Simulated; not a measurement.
# Sn2Y2I4, PBEsol: a self-consistent calculation at fixed positions

Program: an electronic-structure code (development build), plane waves with its own PAW datasets. The cell is a known structure type with other elements put in, at an estimated volume. It was generated, and needn't be a real material.

## Input

Lengths are in Å, energies in eV and positions fractional. Keys for the starting density, mixing and convergence are left out.

```yaml
crystal:
  lattice:
    - [2.729519, 4.727662, 0.0]
    - [-2.729519, 4.727662, 0.0]
    - [0.0, 0.0, 10.848896]
  atoms:
    - { symbol: Sn, position: [0.0, 0.0, 0.0] }
    - { symbol: Sn, position: [0.0, 0.0, 0.5] }
    - { symbol: "Y", position: [0.3333, 0.3334, 0.25] }
    - { symbol: "Y", position: [0.6666, 0.6667, 0.75] }
    - { symbol: I, position: [0.3333, 0.3334, 0.59] }
    - { symbol: I, position: [0.6666, 0.6667, 0.09] }
    - { symbol: I, position: [0.3333, 0.3334, 0.91] }
    - { symbol: I, position: [0.6667, 0.6667, 0.41] }
kpoints:
  mp_grid: { grid: [4, 4, 2], shift: [0.0, 0.0, 0.0] }
magnetization:
  spin_polarized: false
scf:
  occupations: { method: fermi_dirac, width: 0.0121 }
  lower_state_search: "off"
hamiltonian:
  pseudopotentials: { kind: paw }
  xc: pbesol
basis:
  ecutwfc: 420
```

## Result

- Free energy: -49219.6213 eV per cell, -6152.4527 eV per atom (its zero depends on the PAW datasets)
- Energy extrapolated to zero smearing: -49219.6167 eV per cell
- Valence electrons: 118
- k-points at the start of the run: 20
- Spin: not polarised

Electrons near each atom are the smooth valence density's integral over a sphere (radii in Å: Sn 1.40, Y 1.40, I 1.40). The spheres may overlap, only waves up to 11 Å⁻¹ are summed, and the values aren't ionic charges.

| Atom | Electrons |
|---|---|
| Sn 1 | 12.06 |
| Sn 2 | 12.06 |
| Y 3 | 8.61 |
| Y 4 | 8.61 |
| I 5 | 15.06 |
| I 6 | 15.06 |
| I 7 | 15.06 |
| I 8 | 15.06 |

Long-wave Fourier components of the smooth valence density, as its integral over the cell times exp(-iG·r), in electrons:

| h k l | d, Å | Re | Im |
|---|---|---|---|
| 0 0 2 | 5.424 | 30.8 | 0.00 |
| 0 1 0 | 4.728 | -12.6 | 0.01 |
| 1 0 0 | 4.728 | -12.6 | -0.01 |
| 1 1 0 | 4.728 | -12.6 | 0.00 |
| 0 1 1 | 4.334 | 11.7 | 0.00 |
| 0 1 -1 | 4.334 | -11.7 | 0.00 |
| 1 0 1 | 4.334 | 11.6 | 0.00 |
| 1 0 -1 | 4.334 | -11.7 | 0.00 |
| 1 1 1 | 4.334 | -11.6 | 0.00 |
| 1 1 -1 | 4.334 | 11.7 | -0.01 |
| 0 1 2 | 3.564 | 14.7 | 0.00 |
| 0 1 -2 | 3.564 | 14.7 | 0.00 |
| 1 0 2 | 3.564 | 14.7 | 0.01 |
| 1 0 -2 | 3.564 | 14.7 | -0.01 |

This state isn't known to be the ground state.
